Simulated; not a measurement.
# Ba2Zn2F8, a composed functional: a self-consistent calculation at fixed positions

Program: an electronic-structure code (development build), plane waves with its own PAW datasets. The cell is strained, with displaced atoms. It was generated, and needn't be a real material.

## Input

Lengths are in Å, energies in eV and positions fractional. Keys for the starting density, mixing and convergence are left out.

```yaml
crystal:
  lattice:
    - [4.255851, -0.001282, -0.00297]
    - [2.130148, -7.358857, 0.005751]
    - [0.004137, 0.005815, -5.906422]
  atoms:
    - { symbol: Ba, position: [0.885113, 0.30215, 0.551679] }
    - { symbol: Ba, position: [0.153378, 0.717925, 0.032273] }
    - { symbol: Zn, position: [0.423424, 0.187179, 0.005559] }
    - { symbol: Zn, position: [0.60893, 0.814574, 0.496546] }
    - { symbol: F, position: [0.33551, 0.385372, 0.780051] }
    - { symbol: F, position: [0.706149, 0.606081, 0.300378] }
    - { symbol: F, position: [0.333952, 0.327467, 0.253448] }
    - { symbol: F, position: [0.669443, 0.673649, 0.758278] }
    - { symbol: F, position: [0.473003, 0.058999, 0.658138] }
    - { symbol: F, position: [0.540168, 0.925103, 0.175196] }
    - { symbol: F, position: [0.91669, 0.148385, 0.989103] }
    - { symbol: F, position: [0.069804, 0.844219, 0.479686] }
kpoints:
  mp_grid: { grid: [5, 3, 3], shift: [0.0, 0.0, 0.5] }
magnetization:
  spin_polarized: false
scf:
  occupations: { method: fermi_dirac, width: 0.0248 }
  lower_state_search: "off"
hamiltonian:
  pseudopotentials: { kind: paw }
  xc: { exchange: r2scan, correlation: pbe }
basis:
  ecutwfc: 500
```

## Result

- Free energy: -25073.1986 eV per cell, -2089.4332 eV per atom (its zero depends on the PAW datasets)
- Energy extrapolated to zero smearing: -25073.1986 eV per cell
- Valence electrons: 100
- k-points at the start of the run: 23
- Spin: not polarised

Electrons near each atom are the smooth valence density's integral over a sphere (radii in Å: Ba 1.40, Zn 1.40, F 0.96). The spheres may overlap, only waves up to 11 Å⁻¹ are summed, and the values aren't ionic charges.

| Atom | Electrons |
|---|---|
| Ba 1 | 7.33 |
| Ba 2 | 7.30 |
| Zn 3 | 11.68 |
| Zn 4 | 11.80 |
| F 5 | 6.78 |
| F 6 | 6.78 |
| F 7 | 6.80 |
| F 8 | 6.79 |
| F 9 | 6.75 |
| F 10 | 6.76 |
| F 11 | 6.74 |
| F 12 | 6.75 |

Long-wave Fourier components of the smooth valence density, as its integral over the cell times exp(-iG·r), in electrons:

| h k l | d, Å | Re | Im |
|---|---|---|---|
| 0 1 0 | 7.358 | 7.92 | 0.78 |
| 0 0 1 | 5.906 | -1.05 | -0.32 |
| 0 1 -1 | 4.611 | -4.34 | -15.9 |
| 0 1 1 | 4.602 | 5.74 | -17.4 |
| 1 1 0 | 4.089 | -21.5 | 1.71 |
| 1 0 0 | 4.088 | -21.1 | 2.49 |
| 0 2 0 | 3.679 | -21.5 | 1.95 |
| 1 0 1 | 3.364 | -1.22 | -11.8 |
| 1 1 1 | 3.363 | 3.07 | 13.5 |
| 1 1 -1 | 3.361 | 4.26 | 10.9 |
| 1 0 -1 | 3.358 | -1.55 | -10.8 |
| 1 2 0 | 3.216 | 9.40 | 0.10 |
| 1 -1 0 | 3.214 | 10.2 | -0.73 |
| 0 2 -1 | 3.126 | -7.20 | -20.0 |

This state isn't known to be the ground state.
